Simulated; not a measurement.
# V3Ga, a composed functional: a self-consistent calculation at fixed positions

Program: an electronic-structure code (development build), plane waves with its own PAW datasets. The cell is a known structure type with other elements put in, at an estimated volume. It was generated, and needn't be a real material.

## Input

Lengths are in Å, energies in eV and positions fractional. Keys for the starting density, mixing and convergence are left out.

```yaml
crystal:
  lattice:
    - [3.859658, 0.0, 0.0]
    - [0.0, 3.859658, 0.0]
    - [0.0, 0.0, 3.859658]
  atoms:
    - { symbol: V, position: [0.0, 0.5, 0.5] }
    - { symbol: V, position: [0.5, 0.0, 0.5] }
    - { symbol: V, position: [0.5, 0.5, 0.0] }
    - { symbol: Ga, position: [0.0, 0.0, 0.0] }
kpoints:
  mp_grid: { grid: [5, 5, 5], shift: [0.0, 0.0, 0.0] }
magnetization:
  spin_polarized: false
scf:
  occupations: { method: fermi_dirac }
  lower_state_search: "off"
hamiltonian:
  pseudopotentials: { kind: paw }
  xc: { exchange: r2scan, correlation: pbe }
basis:
  ecutwfc: 500
```

## Result

- Free energy: -12540.3783 eV per cell, -3135.0946 eV per atom (its zero depends on the PAW datasets)
- Energy extrapolated to zero smearing: -12540.2850 eV per cell
- Valence electrons: 52
- k-points at the start of the run: 10
- Spin: not polarised

Electrons near each atom are the smooth valence density's integral over a sphere (radii in Å: V 1.40, Ga 1.40). The spheres may overlap, only waves up to 11 Å⁻¹ are summed, and the values aren't ionic charges.

| Atom | Electrons |
|---|---|
| V 1 | 12.27 |
| V 2 | 12.27 |
| V 3 | 12.27 |
| Ga 4 | 12.47 |

Long-wave Fourier components of the smooth valence density, as its integral over the cell times exp(-iG·r), in electrons:

| h k l | d, Å | Re | Im |
|---|---|---|---|
| 0 0 1 | 3.860 | 0.47 | 0.00 |
| 0 1 0 | 3.860 | 0.47 | 0.00 |
| 1 0 0 | 3.860 | 0.47 | 0.00 |
| 0 1 1 | 2.729 | 0.98 | 0.00 |
| 0 1 -1 | 2.729 | 0.98 | 0.00 |
| 1 0 1 | 2.729 | 0.98 | 0.00 |
| 1 0 -1 | 2.729 | 0.98 | 0.00 |
| 1 1 0 | 2.729 | 0.98 | 0.00 |
| 1 -1 0 | 2.729 | 0.98 | 0.00 |
| 1 1 1 | 2.228 | 26.6 | 0.00 |
| 1 1 -1 | 2.228 | 26.6 | 0.00 |
| 1 -1 1 | 2.228 | 26.6 | 0.00 |
| 1 -1 -1 | 2.228 | 26.6 | 0.00 |
| 0 0 2 | 1.930 | 22.9 | 0.00 |

This state isn't known to be the ground state.
